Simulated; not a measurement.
# Ga8Sr4, r2SCAN: a self-consistent calculation at fixed positions

Program: an electronic-structure code (development build), plane waves with its own PAW datasets. The cell is a known structure type with other elements put in, at an estimated volume, with no exact symmetry. It was generated, and needn't be a real material.

## Input

Lengths are in Å, energies in eV and positions fractional. Keys for the starting density, mixing and convergence are left out.

```yaml
crystal:
  lattice:
    - [4.47953308, 0.06958198, -0.13307352]
    - [-2.17950748, 3.97763749, 0.17916955]
    - [-0.54562384, 0.53325721, 19.25899622]
  atoms:
    - { symbol: Ga, position: [0.343695, 0.641927, 0.16044] }
    - { symbol: Ga, position: [0.665026, 0.351839, 0.672737] }
    - { symbol: Ga, position: [0.323897, 0.661084, 0.339784] }
    - { symbol: Ga, position: [0.651108, 0.34931, 0.838756] }
    - { symbol: Sr, position: [0.013502, 0.985421, 0.997809] }
    - { symbol: Sr, position: [0.991087, 0.977321, 0.499803] }
    - { symbol: Ga, position: [0.365491, 0.673958, 0.613] }
    - { symbol: Ga, position: [0.686932, 0.287805, 0.12628] }
    - { symbol: Ga, position: [0.333408, 0.665323, 0.883319] }
    - { symbol: Ga, position: [0.660536, 0.323485, 0.388479] }
    - { symbol: Sr, position: [0.006178, 0.970977, 0.256642] }
    - { symbol: Sr, position: [0.982411, 0.969276, 0.752354] }
kpoints:
  mp_grid: { grid: [5, 5, 1], shift: [0.0, 0.0, 0.0] }
magnetization:
  spin_polarized: false
scf:
  occupations: { method: fermi_dirac }
  lower_state_search: "off"
hamiltonian:
  pseudopotentials: { kind: paw }
  xc: r2scan
basis:
  ecutwfc: 500
```

## Result

- Free energy: -44546.5712 eV per cell, -3712.2143 eV per atom (its zero depends on the PAW datasets)
- Energy extrapolated to zero smearing: -44546.4259 eV per cell
- Valence electrons: 144
- k-points at the start of the run: 13
- Spin: not polarised

Electrons near each atom are the smooth valence density's integral over a sphere (radii in Å: Ga 1.40, Sr 1.40). The spheres may overlap, only waves up to 11 Å⁻¹ are summed, and the values aren't ionic charges.

| Atom | Electrons |
|---|---|
| Ga 1 | 11.90 |
| Ga 2 | 11.92 |
| Ga 3 | 11.92 |
| Ga 4 | 11.92 |
| Sr 5 | 7.91 |
| Sr 6 | 7.93 |
| Ga 7 | 11.86 |
| Ga 8 | 11.89 |
| Ga 9 | 11.90 |
| Ga 10 | 11.87 |
| Sr 11 | 8.09 |
| Sr 12 | 8.09 |

Long-wave Fourier components of the smooth valence density, as the integral over the cell of the density times exp(-iG·r), in electrons:

| h k l | d, Å | Re | Im |
|---|---|---|---|
| 0 0 1 | 19.211 | -0.49 | 0.20 |
| 0 0 2 | 9.605 | -18.2 | 2.13 |
| 0 0 3 | 6.404 | -2.65 | -1.48 |
| 0 0 4 | 4.803 | -40.2 | 3.50 |
| 0 1 0 | 4.006 | -17.6 | 2.64 |
| 0 1 1 | 3.967 | 3.96 | -3.94 |
| 1 0 0 | 3.961 | -19.4 | 1.32 |
| 1 0 -1 | 3.898 | 8.71 | 1.51 |
| 0 1 -1 | 3.878 | -2.97 | 0.69 |
| 1 0 1 | 3.861 | -6.16 | -3.41 |
| 1 -1 0 | 3.851 | -14.8 | -0.26 |
| 0 0 5 | 3.842 | -0.80 | 4.52 |
| 1 -1 -1 | 3.835 | -10.8 | -3.42 |
| 0 1 2 | 3.775 | 8.34 | 0.00 |

This state isn't known to be the ground state.
